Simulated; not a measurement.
# B4Co4Nd2, PBE: a self-consistent calculation at fixed positions

Program: an electronic-structure code (development build), plane waves with its own PAW datasets. The cell matches entry 1510998 of the Crystallography Open Database, at 0.962 times its volume per atom.

## Input

Lengths are in Å, energies in eV and positions fractional. Keys for the starting density, mixing and convergence are left out.

```yaml
crystal:
  lattice:
    - [-1.81676097, 1.81676097, 4.90984463]
    - [1.81676097, -1.81676097, 4.90984463]
    - [3.63352193, 3.63352193, -9.81968926]
  atoms:
    - { symbol: B, position: [0.375, 0.375, 0.0] }
    - { symbol: B, position: [0.375, 0.375, 0.5] }
    - { symbol: B, position: [0.625, 0.625, 0.0] }
    - { symbol: B, position: [0.625, 0.625, 0.5] }
    - { symbol: Co, position: [0.75, 0.25, 0.25], spin: 3.0 }
    - { symbol: Co, position: [0.75, 0.25, 0.75], spin: 3.0 }
    - { symbol: Co, position: [0.25, 0.75, 0.25], spin: 3.0 }
    - { symbol: Co, position: [0.25, 0.75, 0.75], spin: 3.0 }
    - { symbol: Nd, position: [0.0, 0.0, 0.0], spin: 3.0 }
    - { symbol: Nd, position: [0.0, 0.0, 0.5], spin: 3.0 }
kpoints:
  mp_grid: { grid: [5, 5, 4], shift: [0.5, 0.5, 0.5] }
magnetization:
  spin_polarized: true
scf:
  occupations: { method: fermi_dirac }
hamiltonian:
  pseudopotentials: { kind: paw }
  xc: pbe
basis:
  ecutwfc: 420
```

## Result

- Free energy: -35793.1031 eV per cell, -3579.3103 eV per atom (its zero depends on the PAW datasets)
- Energy extrapolated to zero smearing: -35792.9030 eV per cell
- Valence electrons: 108
- k-points at the start of the run: 50 (the crystal's symmetry wasn't imposed)
- Spin: collinear
- Total spin moment of the cell: about 5.9 μB

Electrons near each atom are the smooth valence density's integral over a sphere (radii in Å: B 1.15, Co 1.39, Nd 1.40). The spheres may overlap, only waves up to 11 Å⁻¹ are summed, and the values aren't ionic charges. The spin moments are the program's own, from other spheres that don't overlap.

| Atom | Electrons | Spin moment, μB |
|---|---|---|
| B 1 | 2.70 | 0.00 |
| B 2 | 2.70 | 0.00 |
| B 3 | 2.70 | 0.00 |
| B 4 | 2.70 | 0.00 |
| Co 5 | 17.01 | -0.15 |
| Co 6 | 17.01 | -0.15 |
| Co 7 | 17.01 | -0.15 |
| Co 8 | 17.01 | -0.15 |
| Nd 9 | 11.69 | 3.02 |
| Nd 10 | 11.69 | 3.02 |

Long-wave Fourier components of the smooth valence density, as its integral over the cell times exp(-iG·r), in electrons:

| h k l | d, Å | Re | Im |
|---|---|---|---|
| 1 1 -2 | 4.910 | -39.9 | 0.00 |
| 0 1 0 | 3.408 | 10.6 | 0.00 |
| 0 1 -2 | 3.408 | 10.6 | 0.00 |
| 1 0 -2 | 3.408 | 10.6 | 0.00 |
| 1 0 0 | 3.408 | 10.6 | 0.00 |
| 1 -1 0 | 2.569 | -31.5 | 0.00 |
| 0 0 2 | 2.569 | -31.5 | 0.00 |
| 2 2 -4 | 2.455 | 50.4 | 0.00 |
| 1 2 -4 | 2.432 | 12.0 | 0.00 |
| 1 2 -2 | 2.432 | 12.0 | 0.00 |
| 2 1 -4 | 2.432 | 12.0 | 0.00 |
| 2 1 -2 | 2.432 | 12.0 | 0.00 |
| 0 2 -2 | 2.276 | 50.7 | 0.00 |
| 2 0 -2 | 2.276 | 50.7 | 0.00 |

This state isn't known to be the ground state. An open f shell has many self-consistent states, and a run often ends in a higher one.
